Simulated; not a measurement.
# Co2VGa, a composed functional: a self-consistent calculation at fixed positions

Program: an electronic-structure code (development build), plane waves with its own PAW datasets. The cell is a crystal's, with a point defect. It was generated, and needn't be a real material.

## Input

Lengths are in Å, energies in eV and positions fractional. Keys for the starting density, mixing and convergence are left out.

```yaml
crystal:
  lattice:
    - [0.001834, 3.060153, 3.050132]
    - [3.042792, 0.013583, 3.038382]
    - [3.069703, 3.075314, -0.013327]
  atoms:
    - { symbol: Co, position: [0.282819, 0.236349, 0.236289], spin: -3.0 }
    - { symbol: V, position: [0.752815, 0.693903, 0.744695], spin: 2.0 }
    - { symbol: Co, position: [0.476698, 0.529253, 0.478672], spin: -3.0 }
    - { symbol: Ga, position: [0.982162, 0.031408, 0.984085], spin: 0.0 }
kpoints:
  mp_grid: { grid: [3, 3, 3], shift: [0, 0, 0] }
magnetization:
  spin_polarized: true
scf:
  occupations: { method: fermi_dirac }
hamiltonian:
  pseudopotentials: { kind: paw }
  xc: { preset: r2scan0, exx: 0.111 }
basis:
  ecutwfc: 500
```

## Result

The hybrid ran on the mesh above. Its free energy and density were then corrected to a 5×5×5 mesh, by adding the change that an r2SCAN run showed between the two meshes.

- Free energy: -16966.1484 eV per cell, -4241.5371 eV per atom (its zero depends on the PAW datasets)
- Valence electrons: 60
- k-points at the start of the run: 14
- Spin: collinear
- Total spin moment of the cell: about -1.6 μB

Electrons near each atom are the smooth valence density's integral over a sphere (radii in Å: Co 1.39, V 1.40, Ga 1.40). The spheres may overlap, only waves up to 11 Å⁻¹ are summed, and the values aren't ionic charges. The spin moments are the program's own, from other spheres that don't overlap.

| Atom | Electrons | Spin moment, μB |
|---|---|---|
| Co 1 | 16.51 | -1.94 |
| V 2 | 12.17 | 1.69 |
| Co 3 | 16.43 | -2.19 |
| Ga 4 | 12.28 | -0.03 |

Long-wave Fourier components of the smooth valence density, as the integral over the cell of the density times exp(-iG·r), in electrons:

| h k l | d, Å | Re | Im |
|---|---|---|---|
| 0 0 1 | 3.550 | -2.68 | -5.07 |
| 1 1 1 | 3.529 | 0.29 | 3.75 |
| 1 0 0 | 3.526 | -6.16 | -4.88 |
| 0 1 0 | 3.508 | -5.67 | -4.30 |
| 1 0 1 | 3.061 | 0.12 | 6.89 |
| 0 1 1 | 3.055 | 1.48 | -6.95 |
| 1 1 0 | 3.051 | 1.25 | -2.55 |
| 1 1 2 | 2.173 | 33.2 | 6.14 |
| 1 0 -1 | 2.168 | 33.5 | -3.04 |
| 0 1 -1 | 2.161 | 32.7 | -3.40 |
| 2 1 1 | 2.160 | 32.8 | 3.08 |
| 1 -1 0 | 2.152 | 32.0 | 0.37 |
| 1 2 1 | 2.150 | 32.0 | 2.35 |
| 0 1 2 | 1.851 | -2.51 | 3.14 |

This state isn't known to be the ground state. The atoms' spin moments are those before the correction to the finer mesh.
